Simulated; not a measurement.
# F6PtMn, PBE +U with spin-orbit coupling: a self-consistent calculation at fixed positions

Program: an electronic-structure code (development build), plane waves with its own PAW datasets. The cell is strained, with displaced atoms. It was generated, and needn't be a real material.

## Input

Lengths are in Å, energies in eV and positions fractional. Keys for the starting density, mixing and convergence are left out.

```yaml
crystal:
  lattice:
    - [5.096777, -0.043424, 0.023673]
    - [-2.585995, 4.426723, -0.011248]
    - [0.047131, -2.936037, 4.809785]
  atoms:
    - { symbol: F, position: [0.259935, 0.892887, 0.728325] }
    - { symbol: F, position: [0.873867, 0.101855, 0.767794] }
    - { symbol: F, position: [0.608493, 0.438463, 0.754082] }
    - { symbol: F, position: [0.761794, 0.089842, 0.23169] }
    - { symbol: F, position: [0.158641, 0.904485, 0.245897] }
    - { symbol: F, position: [0.305982, 0.4987, 0.268561] }
    - { symbol: Pt, position: [0.96965, 0.964929, 0.956237] }
    - { symbol: Mn, position: [0.489177, 0.988017, 0.50957], spin: 4.5, spin_axis: [0.99995, -0.00852, 0.00464] }
kpoints:
  mp_grid: { grid: [4, 5, 4], shift: [0.0, 0.5, 0.5] }
magnetization:
  noncollinear: true
  spin_orbit: true
scf:
  occupations: { method: fermi_dirac }
hamiltonian:
  pseudopotentials: { kind: paw_fr }
  xc: pbe
  hubbard:
    projectors: all-electron-ortho-atomic
    sites: [{ species: Mn, l: d, u_eff: 1.28 }]
basis:
  ecutwfc: 420
```

## Result

- Free energy: -21301.6473 eV per cell, -2662.7059 eV per atom (its zero depends on the PAW datasets)
- Energy extrapolated to zero smearing: -21301.6226 eV per cell
- Valence electrons: 75
- k-points at the start of the run: 80
- Spin: spinor wavefunctions
- Total spin moment of the cell: about (0.6, 4.4, 1.6) μB

Electrons near each atom are the smooth valence density's integral over a sphere (radii in Å: F 0.96, Pt 1.40, Mn 1.40). The spheres may overlap, only waves up to 11 Å⁻¹ are summed, and the values aren't ionic charges. The spin moments are the program's own, under a smooth weight round each atom that overlaps its neighbours', so an atom can show some of a neighbour's spin and they needn't add up to the total.

| Atom | Electrons | Spin moment (x, y, z), μB |
|---|---|---|
| F 1 | 6.82 | 0.05, 0.42, 0.15 |
| F 2 | 6.93 | 0.03, 0.16, 0.07 |
| F 3 | 6.76 | 0.05, 0.35, 0.13 |
| F 4 | 6.74 | 0.02, 0.14, 0.04 |
| F 5 | 6.70 | 0.02, 0.19, 0.07 |
| F 6 | 6.72 | 0.04, 0.27, 0.09 |
| Pt 7 | 17.69 | 0.08, 0.27, 0.10 |
| Mn 8 | 15.37 | 0.38, 3.54, 1.25 |

Eigenvalues of the Hubbard occupation matrices (spin and orbital together):

- Mn 8 3d: 0.06 0.07 0.08 0.12 0.17 0.64 0.93 0.99 0.99 0.99

Long-wave Fourier components of the smooth valence density, as its integral over the cell times exp(-iG·r), in electrons:

| h k l | d, Å | Re | Im |
|---|---|---|---|
| 0 0 1 | 4.810 | 1.43 | 4.42 |
| 1 -1 0 | 4.238 | 0.24 | 0.82 |
| 0 1 -1 | 4.212 | 0.38 | -3.40 |
| 1 0 0 | 4.200 | 2.04 | -1.09 |
| 1 -1 1 | 3.797 | 32.3 | 3.80 |
| 0 1 0 | 3.760 | 31.5 | 1.65 |
| 1 0 -1 | 3.730 | 31.2 | 5.53 |
| 1 0 1 | 2.796 | 13.4 | 4.67 |
| 0 1 -2 | 2.790 | 11.1 | 3.22 |
| 1 -1 -1 | 2.790 | 11.8 | -2.18 |
| 1 -2 1 | 2.563 | 3.71 | 1.48 |
| 2 -1 0 | 2.548 | 7.58 | 6.55 |
| 1 1 -1 | 2.526 | 7.16 | 0.31 |
| 1 -1 2 | 2.429 | -2.71 | 6.78 |

This state isn't known to be the ground state.
